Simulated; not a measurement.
# Au5NiCd2, PBE: a self-consistent calculation at fixed positions

Program: an electronic-structure code (development build), plane waves with its own PAW datasets. The cell is a crystal's, with a point defect. It was generated, and needn't be a real material.

## Input

Lengths are in Å, energies in eV and positions fractional. Keys for the starting density, mixing and convergence are left out.

```yaml
crystal:
  lattice:
    - [-0.000446, -0.039153, 6.81501]
    - [5.323717, -3.8185, 3.42947]
    - [5.32541, 3.820261, -3.430188]
  atoms:
    - { symbol: Au, position: [0.476459, 0.00517, 0.486126] }
    - { symbol: Au, position: [0.98166, 0.01512, 0.494965] }
    - { symbol: Au, position: [0.496127, 0.508485, 0.001519] }
    - { symbol: Ni, position: [0.997132, 0.468329, 0.999126] }
    - { symbol: Cd, position: [0.521654, 0.003579, 0.002015] }
    - { symbol: Au, position: [0.524998, 0.493553, 0.521984] }
    - { symbol: Au, position: [0.034231, 0.473052, 0.49455] }
    - { symbol: Cd, position: [0.998413, 0.99888, 0.006558] }
kpoints:
  mp_grid: { grid: [4, 3, 3], shift: [0.5, 0.0, 0.0] }
magnetization:
  spin_polarized: false
scf:
  occupations: { method: fermi_dirac }
  lower_state_search: "off"
hamiltonian:
  pseudopotentials: { kind: paw }
  xc: pbe
basis:
  ecutwfc: 420
```

## Result

- Free energy: -88085.6050 eV per cell, -11010.7006 eV per atom (its zero depends on the PAW datasets)
- Energy extrapolated to zero smearing: -88085.4695 eV per cell
- Valence electrons: 153
- k-points at the start of the run: 18
- Spin: not polarised

Electrons near each atom are the smooth valence density's integral over a sphere (radii in Å: Au 1.40, Ni 1.38, Cd 1.40). The spheres may overlap, only waves up to 11 Å⁻¹ are summed, and the values aren't ionic charges.

| Atom | Electrons |
|---|---|
| Au 1 | 17.49 |
| Au 2 | 17.49 |
| Au 3 | 17.51 |
| Ni 4 | 16.73 |
| Cd 5 | 18.45 |
| Au 6 | 17.47 |
| Au 7 | 17.47 |
| Cd 8 | 18.44 |

Long-wave Fourier components of the smooth valence density, as its integral over the cell times exp(-iG·r), in electrons:

| h k l | d, Å | Re | Im |
|---|---|---|---|
| 0 0 1 | 6.187 | 2.11 | -1.29 |
| 0 1 0 | 6.185 | 2.80 | -8.35 |
| 1 0 -1 | 5.740 | 0.55 | 6.12 |
| 1 1 0 | 5.740 | 0.72 | -3.69 |
| 0 1 1 | 5.325 | 2.12 | -1.67 |
| 1 1 -1 | 5.103 | 0.33 | -1.22 |
| 1 0 0 | 5.044 | 0.21 | 0.98 |
| 0 1 -1 | 3.800 | 1.99 | 6.11 |
| 1 0 -2 | 3.685 | 0.63 | -1.80 |
| 1 2 0 | 3.684 | 0.00 | 10.8 |
| 1 1 1 | 3.662 | -0.32 | 3.75 |
| 1 -1 -1 | 3.662 | -1.78 | 0.24 |
| 2 1 -1 | 3.407 | 1.06 | -15.6 |
| 0 1 2 | 3.216 | 2.53 | -2.42 |

This state isn't known to be the ground state.
